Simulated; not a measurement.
# Ca2Zn2, r2SCAN: a self-consistent calculation at fixed positions

Program: an electronic-structure code (development build), plane waves with its own PAW datasets. The cell is a known structure type with other elements put in, at an estimated volume. It was generated, and needn't be a real material.

## Input

Lengths are in Å, energies in eV and positions fractional. Keys for the starting density, mixing and convergence are left out.

```yaml
crystal:
  lattice:
    - [0.0, 3.619558, 3.619558]
    - [3.619558, 0.0, 3.619558]
    - [3.619558, 3.619558, 0.0]
  atoms:
    - { symbol: Ca, position: [0.0, 0.0, 0.0] }
    - { symbol: Ca, position: [0.25, 0.25, 0.25] }
    - { symbol: Zn, position: [0.5, 0.5, 0.5] }
    - { symbol: Zn, position: [0.75, 0.75, 0.75] }
kpoints:
  mp_grid: { grid: [4, 4, 4], shift: [0.0, 0.0, 0.0] }
magnetization:
  spin_polarized: false
scf:
  occupations: { method: fermi_dirac }
  lower_state_search: "off"
hamiltonian:
  pseudopotentials: { kind: paw }
  xc: r2scan
basis:
  ecutwfc: 500
```

## Result

- Free energy: -10294.8213 eV per cell, -2573.7053 eV per atom (its zero depends on the PAW datasets)
- Energy extrapolated to zero smearing: -10294.8001 eV per cell
- Valence electrons: 44
- k-points at the start of the run: 8
- Spin: not polarised

Electrons near each atom are the smooth valence density's integral over a sphere (radii in Å: Ca 1.40, Zn 1.40). The spheres may overlap, only waves up to 11 Å⁻¹ are summed, and the values aren't ionic charges.

| Atom | Electrons |
|---|---|
| Ca 1 | 8.50 |
| Ca 2 | 8.50 |
| Zn 3 | 11.10 |
| Zn 4 | 11.10 |

Long-wave Fourier components of the smooth valence density, as its integral over the cell times exp(-iG·r), in electrons:

| h k l | d, Å | Re | Im |
|---|---|---|---|
| 0 1 0 | 4.179 | -2.91 | 2.91 |
| 1 0 0 | 4.179 | -2.91 | 2.91 |
| 1 1 1 | 4.179 | -2.91 | -2.91 |
| 0 0 1 | 4.179 | -2.91 | 2.91 |
| 0 1 -1 | 2.559 | 24.9 | 0.00 |
| 1 0 -1 | 2.559 | 24.9 | 0.00 |
| 1 2 1 | 2.559 | 24.9 | 0.00 |
| 1 -1 0 | 2.559 | 24.9 | 0.00 |
| 2 1 1 | 2.559 | 24.9 | 0.00 |
| 1 1 2 | 2.559 | 24.9 | 0.00 |
| 0 2 1 | 2.183 | -2.68 | -2.68 |
| 1 1 -1 | 2.183 | -2.68 | 2.68 |
| 1 2 0 | 2.183 | -2.68 | -2.68 |
| 1 -1 1 | 2.183 | -2.68 | 2.68 |

This state isn't known to be the ground state.
